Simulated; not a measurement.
# Ti4O4Cd2Se4, r2SCAN: a self-consistent calculation at fixed positions

Program: an electronic-structure code (development build), plane waves with its own PAW datasets. The cell is a known structure type with other elements put in, at an estimated volume. It was generated, and needn't be a real material.

## Input

Lengths are in Å, energies in eV and positions fractional. Keys for the starting density, mixing and convergence are left out.

```yaml
crystal:
  lattice:
    - [3.678146, 0.0, 0.0]
    - [0.0, 3.678146, 0.0]
    - [0.0, 0.0, 16.920866]
  atoms:
    - { symbol: Ti, position: [0.5, 0.0, 0.18464] }
    - { symbol: Ti, position: [0.5, 0.0, 0.68464] }
    - { symbol: Ti, position: [0.0, 0.5, 0.31536] }
    - { symbol: Ti, position: [0.0, 0.5, 0.81536] }
    - { symbol: O, position: [0.0, 0.0, 0.24891] }
    - { symbol: O, position: [0.5, 0.5, 0.74891] }
    - { symbol: O, position: [0.5, 0.5, 0.25109] }
    - { symbol: O, position: [0.0, 0.0, 0.75109] }
    - { symbol: Cd, position: [0.0, 0.0, 0.0] }
    - { symbol: Cd, position: [0.5, 0.5, 0.5] }
    - { symbol: Se, position: [0.0, 0.5, 0.59314] }
    - { symbol: Se, position: [0.0, 0.5, 0.09314] }
    - { symbol: Se, position: [0.5, 0.0, 0.90686] }
    - { symbol: Se, position: [0.5, 0.0, 0.40686] }
kpoints:
  mp_grid: { grid: [5, 5, 1], shift: [0.0, 0.0, 0.5] }
magnetization:
  spin_polarized: false
scf:
  occupations: { method: fermi_dirac, width: 0.032 }
  lower_state_search: "off"
hamiltonian:
  pseudopotentials: { kind: paw }
  xc: r2scan
basis:
  ecutwfc: 500
```

## Result

- Free energy: -50751.8502 eV per cell, -3625.1322 eV per atom (its zero depends on the PAW datasets)
- Energy extrapolated to zero smearing: -50751.8301 eV per cell
- Valence electrons: 176
- k-points at the start of the run: 6
- Spin: not polarised

Electrons near each atom are the smooth valence density's integral over a sphere (radii in Å: Ti 1.40, O 0.95, Cd 1.40, Se 1.40). The spheres may overlap, only waves up to 11 Å⁻¹ are summed, and the values aren't ionic charges.

| Atom | Electrons |
|---|---|
| Ti 1 | 10.73 |
| Ti 2 | 10.73 |
| Ti 3 | 10.73 |
| Ti 4 | 10.73 |
| O 5 | 5.70 |
| O 6 | 5.70 |
| O 7 | 5.70 |
| O 8 | 5.70 |
| Cd 9 | 19.13 |
| Cd 10 | 19.13 |
| Se 11 | 15.30 |
| Se 12 | 15.30 |
| Se 13 | 15.30 |
| Se 14 | 15.30 |

Long-wave Fourier components of the smooth valence density, as its integral over the cell times exp(-iG·r), in electrons:

| h k l | d, Å | Re | Im |
|---|---|---|---|
| 0 0 2 | 8.460 | 7.95 | 0.00 |
| 0 0 4 | 4.230 | 14.4 | 0.00 |
| 0 1 1 | 3.594 | 29.9 | 0.00 |
| 0 1 -1 | 3.594 | 29.9 | 0.00 |
| 1 0 1 | 3.594 | 29.9 | 0.00 |
| 1 0 -1 | 3.594 | 29.9 | 0.00 |
| 0 1 2 | 3.373 | 0.00 | 20.4 |
| 0 1 -2 | 3.373 | 0.00 | -20.4 |
| 1 0 2 | 3.373 | 0.00 | -20.4 |
| 1 0 -2 | 3.373 | 0.00 | 20.4 |
| 0 1 3 | 3.081 | 27.0 | 0.00 |
| 0 1 -3 | 3.081 | 27.0 | 0.00 |
| 1 0 3 | 3.081 | 27.0 | 0.00 |
| 1 0 -3 | 3.081 | 27.0 | 0.00 |

This state isn't known to be the ground state.
